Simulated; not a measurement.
# Br4N4Ga8, PBE: a self-consistent calculation at fixed positions

Program: an electronic-structure code (development build), plane waves with its own PAW datasets. The cell is a known structure type with other elements put in, then strained and with its atoms displaced. It was generated, and needn't be a real material.

## Input

Lengths are in Å, energies in eV and positions fractional. Keys for the starting density, mixing and convergence are left out.

```yaml
crystal:
  lattice:
    - [6.22631, 0.015864, 0.012203]
    - [-3.099416, 5.312403, 0.011922]
    - [0.020533, 0.03502, 10.475551]
  atoms:
    - { symbol: Br, position: [0.330579, 0.656973, 0.746401] }
    - { symbol: Br, position: [0.661514, 0.33046, 0.248881] }
    - { symbol: "N", position: [0.337932, 0.666799, 0.432088] }
    - { symbol: "N", position: [0.670824, 0.329509, 0.931044] }
    - { symbol: "N", position: [0.33782, 0.671263, 0.066844] }
    - { symbol: "N", position: [0.677801, 0.348769, 0.560306] }
    - { symbol: Br, position: [0.003448, 0.007621, 0.00023] }
    - { symbol: Br, position: [0.987772, 0.994846, 0.496018] }
    - { symbol: Ga, position: [0.496483, 0.99214, 0.001669] }
    - { symbol: Ga, position: [0.493606, 0.495358, 0.499147] }
    - { symbol: Ga, position: [0.003465, 0.500504, 9.6e-05] }
    - { symbol: Ga, position: [0.493468, 0.991057, 0.497419] }
    - { symbol: Ga, position: [0.501413, 0.503129, 0.00124] }
    - { symbol: Ga, position: [0.988969, 0.485313, 0.500683] }
    - { symbol: Ga, position: [0.326358, 0.663926, 0.249036] }
    - { symbol: Ga, position: [0.657184, 0.33646, 0.75024] }
kpoints:
  mp_grid: { grid: [4, 4, 2], shift: [0.0, 0.0, 0.0] }
magnetization:
  spin_polarized: false
scf:
  occupations: { method: fermi_dirac }
  lower_state_search: "off"
hamiltonian:
  pseudopotentials: { kind: paw }
  xc: pbe
basis:
  ecutwfc: 420
```

## Result

- Free energy: -42927.6971 eV per cell, -2682.9811 eV per atom (its zero depends on the PAW datasets)
- Energy extrapolated to zero smearing: -42927.5925 eV per cell
- Valence electrons: 152
- k-points at the start of the run: 20
- Spin: not polarised

Electrons near each atom are the smooth valence density's integral over a sphere (radii in Å: Br 1.40, N 1.02, Ga 1.40). The spheres may overlap, only waves up to 11 Å⁻¹ are summed, and the values aren't ionic charges.

| Atom | Electrons |
|---|---|
| Br 1 | 6.04 |
| Br 2 | 6.05 |
| N 3 | 5.00 |
| N 4 | 4.94 |
| N 5 | 5.04 |
| N 6 | 5.02 |
| Br 7 | 6.06 |
| Br 8 | 6.06 |
| Ga 9 | 12.40 |
| Ga 10 | 12.38 |
| Ga 11 | 12.25 |
| Ga 12 | 12.28 |
| Ga 13 | 12.25 |
| Ga 14 | 12.43 |
| Ga 15 | 12.28 |
| Ga 16 | 12.19 |

Long-wave Fourier components of the smooth valence density, as its integral over the cell times exp(-iG·r), in electrons:

| h k l | d, Å | Re | Im |
|---|---|---|---|
| 0 0 1 | 10.475 | -0.09 | -0.77 |
| 1 0 0 | 5.386 | -37.3 | -0.66 |
| 1 -1 0 | 5.362 | -36.4 | 1.15 |
| 0 1 0 | 5.320 | -37.8 | 0.00 |
| 0 0 2 | 5.238 | 56.6 | 0.16 |
| 1 0 1 | 4.803 | -16.3 | -0.98 |
| 1 0 -1 | 4.777 | 16.1 | -0.64 |
| 1 -1 -1 | 4.773 | -16.7 | -1.04 |
| 1 -1 1 | 4.773 | 16.1 | 1.21 |
| 0 1 1 | 4.756 | 16.6 | 0.19 |
| 0 1 -1 | 4.731 | -15.7 | 1.65 |
| 1 0 2 | 3.768 | -3.54 | 0.69 |
| 1 -1 -2 | 3.747 | -4.39 | 1.70 |
| 1 -1 2 | 3.747 | -3.83 | 1.70 |

This state isn't known to be the ground state.
